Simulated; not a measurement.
# Ti4C2S2, PBE with spin-orbit coupling: a self-consistent calculation at fixed positions

Program: an electronic-structure code (development build), plane waves with its own PAW datasets. The cell is strained, with displaced atoms. It was generated, and needn't be a real material.

## Input

Lengths are in Å, energies in eV and positions fractional. Keys for the starting density, mixing and convergence are left out.

```yaml
crystal:
  lattice:
    - [1.546474, 2.891451, 0.004037]
    - [-1.568368, 2.904091, -0.021541]
    - [0.089247, -0.03526, 10.605952]
  atoms:
    - { symbol: Ti, position: [0.383991, 0.277712, 0.097582], spin: 1, spin_axis: [0.00841, -0.00332, 0.99996] }
    - { symbol: Ti, position: [0.700476, 0.680309, 0.61351], spin: 1, spin_axis: [0.00841, -0.00332, 0.99996] }
    - { symbol: Ti, position: [0.45059, 0.221375, 0.407587], spin: 1, spin_axis: [0.00841, -0.00332, 0.99996] }
    - { symbol: Ti, position: [0.681978, 0.659629, 0.911788], spin: 1, spin_axis: [0.00841, -0.00332, 0.99996] }
    - { symbol: C, position: [0.985714, 0.904129, 0.001319] }
    - { symbol: C, position: [0.955365, 0.12654, 0.503785] }
    - { symbol: S, position: [0.72388, 0.637417, 0.255465] }
    - { symbol: S, position: [0.404598, 0.245021, 0.767823] }
kpoints:
  mp_grid: { grid: [7, 6, 2], shift: [0.0, 0.0, 0.5] }
magnetization:
  noncollinear: true
  spin_orbit: true
scf:
  occupations: { method: fermi_dirac }
hamiltonian:
  pseudopotentials: { kind: paw_fr }
  xc: pbe
basis:
  ecutwfc: 420
```

## Result

- Free energy: -12310.9628 eV per cell, -1538.8704 eV per atom (its zero depends on the PAW datasets)
- Energy extrapolated to zero smearing: -12310.9047 eV per cell
- Valence electrons: 68
- k-points at the start of the run: 84
- Spin: spinor wavefunctions, with every site's spin moment under 0.01 μB

Electrons near each atom are the smooth valence density's integral over a sphere (radii in Å: Ti 1.40, C 1.06, S 1.32). The spheres may overlap, only waves up to 11 Å⁻¹ are summed, and the values aren't ionic charges.

| Atom | Electrons |
|---|---|
| Ti 1 | 11.66 |
| Ti 2 | 11.53 |
| Ti 3 | 11.75 |
| Ti 4 | 11.88 |
| C 5 | 4.17 |
| C 6 | 4.09 |
| S 7 | 5.68 |
| S 8 | 5.78 |

Long-wave Fourier components of the smooth valence density, as its integral over the cell times exp(-iG·r), in electrons:

| h k l | d, Å | Re | Im |
|---|---|---|---|
| 0 0 1 | 10.605 | 1.32 | 0.68 |
| 0 0 2 | 5.302 | 11.1 | -0.05 |
| 0 0 3 | 3.535 | 2.17 | -0.60 |
| 1 1 0 | 2.898 | -15.5 | 1.99 |
| 1 1 -1 | 2.800 | -9.24 | 2.48 |
| 1 1 1 | 2.791 | 9.27 | -0.07 |
| 0 1 0 | 2.752 | -4.42 | -2.37 |
| 1 0 0 | 2.735 | -14.3 | 7.85 |
| 0 1 -1 | 2.675 | 7.90 | 5.08 |
| 1 0 1 | 2.655 | -7.36 | -0.02 |
| 0 1 1 | 2.653 | -12.9 | 0.60 |
| 0 0 4 | 2.651 | -11.6 | 2.54 |
| 1 0 -1 | 2.640 | 8.00 | -4.31 |
| 1 1 -2 | 2.549 | 0.86 | -0.10 |

This state isn't known to be the ground state.
